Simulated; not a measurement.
# In4Au4Lu4, r2SCAN: a self-consistent calculation at fixed positions

Program: an electronic-structure code (development build), plane waves with its own PAW datasets. The cell is a known structure type with other elements put in, then strained and with its atoms displaced. It was generated, and needn't be a real material.

## Input

Lengths are in Å, energies in eV and positions fractional. Keys for the starting density, mixing and convergence are left out.

```yaml
crystal:
  lattice:
    - [7.521287, -0.152888, -0.027362]
    - [-0.095361, 4.710463, -0.000992]
    - [-0.029057, -0.001689, 8.072744]
  atoms:
    - { symbol: In, position: [0.180469, 0.258155, 0.081032] }
    - { symbol: In, position: [0.326663, 0.761472, 0.577614] }
    - { symbol: In, position: [0.68219, 0.249211, 0.421747] }
    - { symbol: In, position: [0.818014, 0.755292, 0.924486] }
    - { symbol: Au, position: [0.290017, 0.246381, 0.411706] }
    - { symbol: Au, position: [0.205334, 0.752566, 0.908473] }
    - { symbol: Au, position: [0.790772, 0.258801, 0.095513] }
    - { symbol: Au, position: [0.709346, 0.742269, 0.597905] }
    - { symbol: Lu, position: [0.003825, 0.258893, 0.703968] }
    - { symbol: Lu, position: [0.488459, 0.745822, 0.199527] }
    - { symbol: Lu, position: [0.496516, 0.248346, 0.796378] }
    - { symbol: Lu, position: [0.999111, 0.762846, 0.299523] }
kpoints:
  mp_grid: { grid: [3, 4, 3], shift: [0.5, 0.0, 0.0] }
magnetization:
  spin_polarized: false
scf:
  occupations: { method: fermi_dirac }
  lower_state_search: "off"
hamiltonian:
  pseudopotentials: { kind: paw }
  xc: r2scan
basis:
  ecutwfc: 500
```

## Result

- Free energy: -134084.0903 eV per cell, -11173.6742 eV per atom (its zero depends on the PAW datasets)
- Energy extrapolated to zero smearing: -134084.0054 eV per cell
- Valence electrons: 228
- k-points at the start of the run: 19
- Spin: not polarised

Electrons near each atom are the smooth valence density's integral over a sphere (radii in Å: In 1.40, Au 1.40, Lu 1.40). The spheres may overlap, only waves up to 11 Å⁻¹ are summed, and the values aren't ionic charges.

| Atom | Electrons |
|---|---|
| In 1 | 11.60 |
| In 2 | 11.61 |
| In 3 | 11.57 |
| In 4 | 11.59 |
| Au 5 | 17.94 |
| Au 6 | 17.94 |
| Au 7 | 17.93 |
| Au 8 | 17.93 |
| Lu 9 | 22.65 |
| Lu 10 | 22.65 |
| Lu 11 | 22.66 |
| Lu 12 | 22.65 |

Long-wave Fourier components of the smooth valence density, as its integral over the cell times exp(-iG·r), in electrons:

| h k l | d, Å | Re | Im |
|---|---|---|---|
| 0 0 1 | 8.073 | 0.11 | 0.45 |
| 1 0 0 | 7.516 | 0.11 | -2.17 |
| 1 0 -1 | 5.521 | 5.07 | 0.50 |
| 1 0 1 | 5.481 | 3.94 | -0.75 |
| 0 1 0 | 4.708 | -0.21 | -0.06 |
| 0 1 -1 | 4.068 | -26.8 | 2.17 |
| 0 1 1 | 4.066 | 24.3 | -0.26 |
| 1 -1 0 | 4.064 | 0.24 | -1.56 |
| 0 0 2 | 4.036 | -21.7 | -1.42 |
| 1 1 0 | 3.919 | 0.47 | -1.96 |
| 2 0 0 | 3.758 | 5.42 | 2.74 |
| 1 -1 -1 | 3.635 | -16.6 | 1.18 |
| 1 -1 1 | 3.625 | -15.8 | 1.34 |
| 1 0 -2 | 3.567 | -21.1 | -1.76 |

This state isn't known to be the ground state.
